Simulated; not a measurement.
# Ga8Se7, a composed functional: a self-consistent calculation at fixed positions

Program: an electronic-structure code (development build), plane waves with its own PAW datasets. The cell is a crystal's, with a point defect. It was generated, and needn't be a real material.

## Input

Lengths are in Å, energies in eV and positions fractional. Keys for the starting density, mixing and convergence are left out.

```yaml
crystal:
  lattice:
    - [3.622419, -0.007816, -0.00103]
    - [-1.817978, 3.132975, 0.003058]
    - [-0.008778, 0.025018, 30.785216]
  atoms:
    - { symbol: Ga, position: [0.999099, 0.948447, 0.037479] }
    - { symbol: Ga, position: [0.9988, 0.981442, 0.540192] }
    - { symbol: Se, position: [0.651396, 0.322258, 0.921712] }
    - { symbol: Se, position: [0.297307, 0.654127, 0.423724] }
    - { symbol: Ga, position: [0.300547, 0.628609, 0.208669] }
    - { symbol: Ga, position: [0.67747, 0.365899, 0.70797] }
    - { symbol: Ga, position: [0.328402, 0.662394, 0.288038] }
    - { symbol: Ga, position: [0.633174, 0.295382, 0.786009] }
    - { symbol: Ga, position: [0.014852, 0.011746, 0.961661] }
    - { symbol: Ga, position: [0.012082, 0.024551, 0.461375] }
    - { symbol: Se, position: [0.989755, 0.015671, 0.178268] }
    - { symbol: Se, position: [0.017747, 0.011565, 0.681101] }
    - { symbol: Se, position: [0.031601, 0.022623, 0.330346] }
    - { symbol: Se, position: [0.020667, 0.993494, 0.827781] }
    - { symbol: Se, position: [0.671315, 0.303582, 0.07333] }
kpoints:
  mp_grid: { grid: [6, 6, 1], shift: [0.0, 0.0, 0.0] }
magnetization:
  spin_polarized: false
scf:
  occupations: { method: methfessel_paxton, width: 0.0364 }
  lower_state_search: "off"
hamiltonian:
  pseudopotentials: { kind: paw }
  xc:
    exchange: { pbe: { weight: 1.0, kappa: 0.736, mu: 0.2581 } }
    correlation: pbe
total_charge: -2
basis:
  ecutwfc: 420
```

## Result

- Free energy: -68787.3424 eV per cell, -4585.8228 eV per atom (its zero depends on the PAW datasets)
- Energy extrapolated to zero smearing: -68787.3422 eV per cell
- Valence electrons: 218
- k-points at the start of the run: 20
- Spin: not polarised

Electrons near each atom are the smooth valence density's integral over a sphere (radii in Å: Ga 1.40, Se 1.40). The spheres may overlap, only waves up to 11 Å⁻¹ are summed, and the values aren't ionic charges.

| Atom | Electrons |
|---|---|
| Ga 1 | 12.47 |
| Ga 2 | 11.79 |
| Se 3 | 15.21 |
| Se 4 | 15.29 |
| Ga 5 | 12.66 |
| Ga 6 | 12.76 |
| Ga 7 | 12.25 |
| Ga 8 | 12.30 |
| Ga 9 | 12.37 |
| Ga 10 | 12.44 |
| Se 11 | 15.46 |
| Se 12 | 15.52 |
| Se 13 | 15.16 |
| Se 14 | 15.21 |
| Se 15 | 15.29 |

Long-wave Fourier components of the smooth valence density, as its integral over the cell times exp(-iG·r), in electrons:

| h k l | d, Å | Re | Im |
|---|---|---|---|
| 0 0 1 | 30.785 | 14.0 | -6.44 |
| 0 0 2 | 15.393 | -9.56 | 14.1 |
| 0 0 3 | 10.262 | 3.05 | -16.3 |
| 0 0 4 | 7.696 | 21.1 | 16.8 |
| 0 0 5 | 6.157 | -9.30 | -8.83 |
| 0 0 6 | 5.131 | 12.8 | -7.76 |
| 0 0 7 | 4.398 | -11.1 | -0.43 |
| 0 0 8 | 3.848 | -99.2 | -3.04 |
| 0 0 9 | 3.421 | -3.82 | 6.20 |
| 1 -1 0 | 3.141 | 44.0 | -14.2 |
| 1 0 0 | 3.129 | 48.9 | 0.91 |
| 0 1 0 | 3.129 | 46.2 | -13.8 |
| 1 -1 -1 | 3.125 | -45.7 | -30.7 |
| 1 -1 1 | 3.124 | 33.9 | -20.5 |

This state isn't known to be the ground state.
